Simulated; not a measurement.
# YNaS2, r2SCAN: a self-consistent calculation at fixed positions

Program: an electronic-structure code (development build), plane waves with its own PAW datasets. The cell matches entry 2019542 of the Crystallography Open Database, at 0.988 times its volume per atom.

## Input

Lengths are in Å, energies in eV and positions fractional. Keys for the starting density, mixing and convergence are left out.

```yaml
crystal:
  lattice:
    - [3.943766, 0.0, 0.0]
    - [-1.971883, 3.415404, 0.0]
    - [-1.971883, 1.138468, 6.594515]
  atoms:
    - { symbol: "Y", position: [0.5, 0.5, 0.5] }
    - { symbol: Na, position: [0.0, 0.0, 0.0] }
    - { symbol: S, position: [0.2426, 0.7574, 0.7278] }
    - { symbol: S, position: [0.7574, 0.2426, 0.2722] }
kpoints:
  mp_grid: { grid: [5, 5, 3], shift: [0.0, 0.0, 0.5] }
magnetization:
  spin_polarized: false
scf:
  occupations: { method: fermi_dirac, width: 0.1364 }
  lower_state_search: "off"
hamiltonian:
  pseudopotentials: { kind: paw }
  xc: r2scan
basis:
  ecutwfc: 500
```

## Result

- Free energy: -7168.5634 eV per cell, -1792.1408 eV per atom (its zero depends on the PAW datasets)
- Energy extrapolated to zero smearing: -7168.5633 eV per cell
- Valence electrons: 32
- k-points at the start of the run: 24
- Spin: not polarised

Electrons near each atom are the smooth valence density's integral over a sphere (radii in Å: Y 1.40, Na 1.40, S 1.32). The spheres may overlap, only waves up to 11 Å⁻¹ are summed, and the values aren't ionic charges.

| Atom | Electrons |
|---|---|
| Y 1 | 8.83 |
| Na 2 | 8.26 |
| S 3 | 5.45 |
| S 4 | 5.45 |

Long-wave Fourier components of the smooth valence density, as its integral over the cell times exp(-iG·r), in electrons:

| h k l | d, Å | Re | Im |
|---|---|---|---|
| 0 0 1 | 6.595 | -2.23 | 0.00 |
| 0 1 0 | 3.366 | 1.41 | 0.00 |
| 1 0 0 | 3.366 | 1.41 | 0.00 |
| 1 -1 -1 | 3.366 | 1.41 | 0.00 |
| 0 0 2 | 3.297 | 6.66 | 0.00 |
| 0 1 1 | 3.228 | 6.41 | 0.00 |
| 1 0 -1 | 3.228 | 6.41 | 0.00 |
| 1 -1 0 | 3.228 | 6.41 | 0.00 |
| 0 1 -1 | 2.810 | 16.0 | 0.00 |
| 1 0 1 | 2.810 | 16.0 | 0.00 |
| 1 -1 -2 | 2.810 | 16.0 | 0.00 |
| 0 1 2 | 2.585 | 2.85 | 0.00 |
| 1 0 -2 | 2.585 | 2.85 | 0.00 |
| 1 -1 1 | 2.585 | 2.85 | 0.00 |

This state isn't known to be the ground state.
